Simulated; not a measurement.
# Ge4F8, PBE: a self-consistent calculation at fixed positions

Program: an electronic-structure code (development build), plane waves with its own PAW datasets. The cell is strained, with displaced atoms. It was generated, and needn't be a real material.

## Input

Lengths are in Å, energies in eV and positions fractional. Keys for the starting density, mixing and convergence are left out.

```yaml
crystal:
  lattice:
    - [4.76058, 0.049716, 0.182173]
    - [0.054771, 5.158306, -0.019111]
    - [0.323413, -0.030797, 8.456825]
  atoms:
    - { symbol: Ge, position: [0.245633, 0.988751, 0.141372] }
    - { symbol: Ge, position: [0.276958, 0.983366, 0.640668] }
    - { symbol: Ge, position: [0.753095, 0.469322, 0.87872] }
    - { symbol: Ge, position: [0.762913, 0.508958, 0.366199] }
    - { symbol: F, position: [0.981885, 0.094801, 0.963347] }
    - { symbol: F, position: [0.543223, 0.902746, 0.490794] }
    - { symbol: F, position: [0.495312, 0.429744, 0.00742] }
    - { symbol: F, position: [0.971933, 0.591826, 0.501966] }
    - { symbol: F, position: [0.042463, 0.221206, 0.285419] }
    - { symbol: F, position: [0.425511, 0.755032, 0.7815] }
    - { symbol: F, position: [0.569702, 0.260901, 0.73153] }
    - { symbol: F, position: [0.9457, 0.745418, 0.236211] }
kpoints:
  mp_grid: { grid: [4, 4, 2], shift: [0.0, 0.5, 0.5] }
magnetization:
  spin_polarized: false
scf:
  occupations: { method: fermi_dirac }
  lower_state_search: "off"
hamiltonian:
  pseudopotentials: { kind: paw }
  xc: pbe
basis:
  ecutwfc: 420
```

## Result

- Free energy: -23647.8919 eV per cell, -1970.6577 eV per atom (its zero depends on the PAW datasets)
- Energy extrapolated to zero smearing: -23647.8919 eV per cell
- Valence electrons: 112
- k-points at the start of the run: 16
- Spin: not polarised

Electrons near each atom are the smooth valence density's integral over a sphere (radii in Å: Ge 1.40, F 0.96). The spheres may overlap, only waves up to 11 Å⁻¹ are summed, and the values aren't ionic charges.

| Atom | Electrons |
|---|---|
| Ge 1 | 12.71 |
| Ge 2 | 13.34 |
| Ge 3 | 13.97 |
| Ge 4 | 14.01 |
| F 5 | 6.65 |
| F 6 | 6.75 |
| F 7 | 6.88 |
| F 8 | 6.84 |
| F 9 | 6.73 |
| F 10 | 6.72 |
| F 11 | 6.71 |
| F 12 | 6.76 |

Long-wave Fourier components of the smooth valence density, as its integral over the cell times exp(-iG·r), in electrons:

| h k l | d, Å | Re | Im |
|---|---|---|---|
| 0 0 1 | 8.438 | 0.13 | 0.35 |
| 0 1 0 | 5.157 | 0.21 | 1.39 |
| 1 0 0 | 4.749 | 0.35 | 3.87 |
| 0 1 -1 | 4.417 | -3.96 | -12.1 |
| 0 1 1 | 4.384 | 1.58 | -10.7 |
| 1 0 1 | 4.281 | 0.45 | -24.5 |
| 0 0 2 | 4.219 | -4.54 | 5.83 |
| 1 0 -1 | 4.010 | -1.58 | 20.1 |
| 1 1 0 | 3.532 | 2.93 | -41.1 |
| 1 -1 0 | 3.457 | -4.27 | -38.8 |
| 1 1 1 | 3.319 | 23.6 | 8.96 |
| 1 0 2 | 3.281 | -37.8 | 11.0 |
| 0 1 -2 | 3.279 | -8.58 | 35.7 |
| 1 -1 1 | 3.270 | 14.7 | -10.6 |

This state isn't known to be the ground state.
